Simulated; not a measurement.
# I4O8Sr4Bi4Cl, r2SCAN: a self-consistent calculation at fixed positions

Program: an electronic-structure code (development build), plane waves with its own PAW datasets. The cell is a crystal's, with a point defect. It was generated, and needn't be a real material.

## Input

Lengths are in Å, energies in eV and positions fractional. Keys for the starting density, mixing and convergence are left out.

```yaml
crystal:
  lattice:
    - [5.866196, -0.007738, -0.030275]
    - [2.942015, -6.794067, -0.001416]
    - [0.059147, 0.023262, -11.524709]
  atoms:
    - { symbol: I, position: [0.739669, 0.499213, 0.362452] }
    - { symbol: I, position: [0.756912, 0.502632, 0.870887] }
    - { symbol: I, position: [0.279547, 0.47924, 0.120421] }
    - { symbol: I, position: [0.265286, 0.468249, 0.616509] }
    - { symbol: O, position: [0.233794, 0.010027, 0.000387] }
    - { symbol: O, position: [0.236945, 0.999894, 0.516315] }
    - { symbol: O, position: [0.748431, 0.009626, 0.22363] }
    - { symbol: O, position: [0.726981, 0.000777, 0.76002] }
    - { symbol: O, position: [0.775367, 0.980503, 0.999248] }
    - { symbol: O, position: [0.78533, 0.970301, 0.507209] }
    - { symbol: O, position: [0.265486, 0.00805, 0.255818] }
    - { symbol: O, position: [0.230926, 0.002963, 0.755009] }
    - { symbol: Sr, position: [0.400906, 0.18143, 0.366744] }
    - { symbol: Sr, position: [0.39441, 0.192358, 0.880141] }
    - { symbol: Sr, position: [0.586919, 0.799496, 0.123552] }
    - { symbol: Sr, position: [0.61169, 0.806846, 0.630304] }
    - { symbol: Bi, position: [0.066068, 0.856545, 0.378611] }
    - { symbol: Bi, position: [0.06784, 0.858677, 0.870464] }
    - { symbol: Bi, position: [0.922675, 0.17448, 0.128779] }
    - { symbol: Bi, position: [0.936891, 0.155133, 0.631085] }
    - { symbol: Cl, position: [0.992743, 0.386138, 0.512607] }
kpoints:
  mp_grid: { grid: [4, 3, 2], shift: [0.0, 0.0, 0.5] }
magnetization:
  spin_polarized: false
scf:
  occupations: { method: fermi_dirac, width: 0.0392 }
  lower_state_search: "off"
hamiltonian:
  pseudopotentials: { kind: paw }
  xc: r2scan
basis:
  ecutwfc: 500
```

## Result

- Free energy: -99618.7645 eV per cell, -4743.7507 eV per atom (its zero depends on the PAW datasets)
- Energy extrapolated to zero smearing: -99618.7390 eV per cell
- Valence electrons: 223
- k-points at the start of the run: 12
- Spin: not polarised

Electrons near each atom are the smooth valence density's integral over a sphere (radii in Å: I 1.40, O 0.95, Sr 1.40, Bi 1.40, Cl 1.28). The spheres may overlap, only waves up to 11 Å⁻¹ are summed, and the values aren't ionic charges.

| Atom | Electrons |
|---|---|
| I 1 | 15.35 |
| I 2 | 15.16 |
| I 3 | 15.17 |
| I 4 | 15.31 |
| O 5 | 5.68 |
| O 6 | 5.70 |
| O 7 | 5.65 |
| O 8 | 5.69 |
| O 9 | 5.66 |
| O 10 | 5.69 |
| O 11 | 5.68 |
| O 12 | 5.73 |
| Sr 13 | 8.18 |
| Sr 14 | 8.13 |
| Sr 15 | 8.09 |
| Sr 16 | 8.13 |
| Bi 17 | 12.67 |
| Bi 18 | 12.80 |
| Bi 19 | 12.64 |
| Bi 20 | 12.93 |
| Cl 21 | 6.89 |

Long-wave Fourier components of the smooth valence density, as its integral over the cell times exp(-iG·r), in electrons:

| h k l | d, Å | Re | Im |
|---|---|---|---|
| 0 0 1 | 11.524 | -4.27 | 1.07 |
| 0 1 0 | 6.790 | 22.3 | -9.75 |
| 0 1 -1 | 5.861 | 4.84 | 0.05 |
| 0 1 1 | 5.840 | 2.92 | 5.37 |
| 0 0 2 | 5.762 | 2.86 | -3.07 |
| 1 1 0 | 5.390 | 11.2 | -7.12 |
| 1 0 0 | 5.380 | 22.3 | 0.56 |
| 1 1 1 | 4.897 | 3.39 | 0.68 |
| 1 0 1 | 4.896 | -6.37 | 6.29 |
| 1 1 -1 | 4.868 | 4.18 | 5.27 |
| 1 0 -1 | 4.854 | -7.19 | -2.59 |
| 0 1 -2 | 4.402 | 11.2 | -2.30 |
| 0 1 2 | 4.385 | -19.1 | 0.99 |
| 1 0 2 | 3.954 | -9.53 | -2.26 |

This state isn't known to be the ground state.
